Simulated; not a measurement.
# Ru3Na3O6, PBE: a self-consistent calculation at fixed positions

Program: an electronic-structure code (development build), plane waves with its own PAW datasets. The cell is a slab in vacuum. It was generated, and needn't be a real material.

## Input

Lengths are in Å, energies in eV and positions fractional. Keys for the starting density, mixing and convergence are left out.

```yaml
crystal:
  lattice:
    - [2.981087, 0.0, 0.0]
    - [1.492259, 2.588259, 0.0]
    - [0.0, 0.0, 24.52377]
  atoms:
    - { symbol: Ru, position: [0.219678, 0.168342, 0.200295] }
    - { symbol: Ru, position: [0.853848, 0.863554, 0.420943] }
    - { symbol: Ru, position: [0.53551, 0.513365, 0.642716] }
    - { symbol: Na, position: [0.880066, 0.845866, 0.087409] }
    - { symbol: Na, position: [0.546742, 0.522172, 0.310505] }
    - { symbol: Na, position: [0.181782, 0.202147, 0.534406] }
    - { symbol: O, position: [0.224886, 0.195996, 0.023215] }
    - { symbol: O, position: [0.865397, 0.878473, 0.243896] }
    - { symbol: O, position: [0.53665, 0.49046, 0.463157] }
    - { symbol: O, position: [0.515014, 0.519437, 0.152301] }
    - { symbol: O, position: [0.188892, 0.196864, 0.374716] }
    - { symbol: O, position: [0.869493, 0.847369, 0.596233] }
kpoints:
  mp_grid: { grid: [7, 7, 1], shift: [0.0, 0.0, 0.0] }
magnetization:
  spin_polarized: false
scf:
  occupations: { method: fermi_dirac }
  lower_state_search: "off"
hamiltonian:
  pseudopotentials: { kind: paw }
  xc: pbe
basis:
  ecutwfc: 420
```

## Result

- Free energy: -25492.0413 eV per cell, -2124.3368 eV per atom (its zero depends on the PAW datasets)
- Energy extrapolated to zero smearing: -25491.7603 eV per cell
- Valence electrons: 111
- k-points at the start of the run: 25
- Spin: not polarised

Electrons near each atom are the smooth valence density's integral over a sphere (radii in Å: Ru 1.40, Na 1.40, O 0.95). The spheres may overlap, only waves up to 11 Å⁻¹ are summed, and the values aren't ionic charges.

| Atom | Electrons |
|---|---|
| Ru 1 | 15.62 |
| Ru 2 | 15.74 |
| Ru 3 | 15.04 |
| Na 4 | 8.55 |
| Na 5 | 8.54 |
| Na 6 | 8.53 |
| O 7 | 5.21 |
| O 8 | 5.76 |
| O 9 | 5.77 |
| O 10 | 5.69 |
| O 11 | 5.73 |
| O 12 | 5.69 |

Long-wave Fourier components of the smooth valence density, as the integral over the cell of the density times exp(-iG·r), in electrons:

| h k l | d, Å | Re | Im |
|---|---|---|---|
| 0 0 1 | 24.524 | -28.7 | -35.2 |
| 0 0 2 | 12.262 | 3.27 | -21.2 |
| 0 0 3 | 8.175 | 0.65 | 0.29 |
| 0 0 4 | 6.131 | -13.4 | 13.1 |
| 0 0 5 | 4.905 | 20.3 | -18.2 |
| 0 0 6 | 4.087 | -2.22 | -0.50 |
| 0 0 7 | 3.503 | -7.41 | -4.39 |
| 0 0 8 | 3.066 | -7.28 | -7.99 |
| 0 0 9 | 2.725 | 8.27 | 22.9 |
| 0 1 0 | 2.588 | 0.31 | -1.40 |
| 1 1 0 | 2.584 | 0.33 | 1.52 |
| 1 0 0 | 2.583 | -0.63 | 0.31 |
| 0 1 1 | 2.574 | 3.71 | -8.32 |
| 0 1 -1 | 2.574 | 6.84 | 5.84 |

This state isn't known to be the ground state.
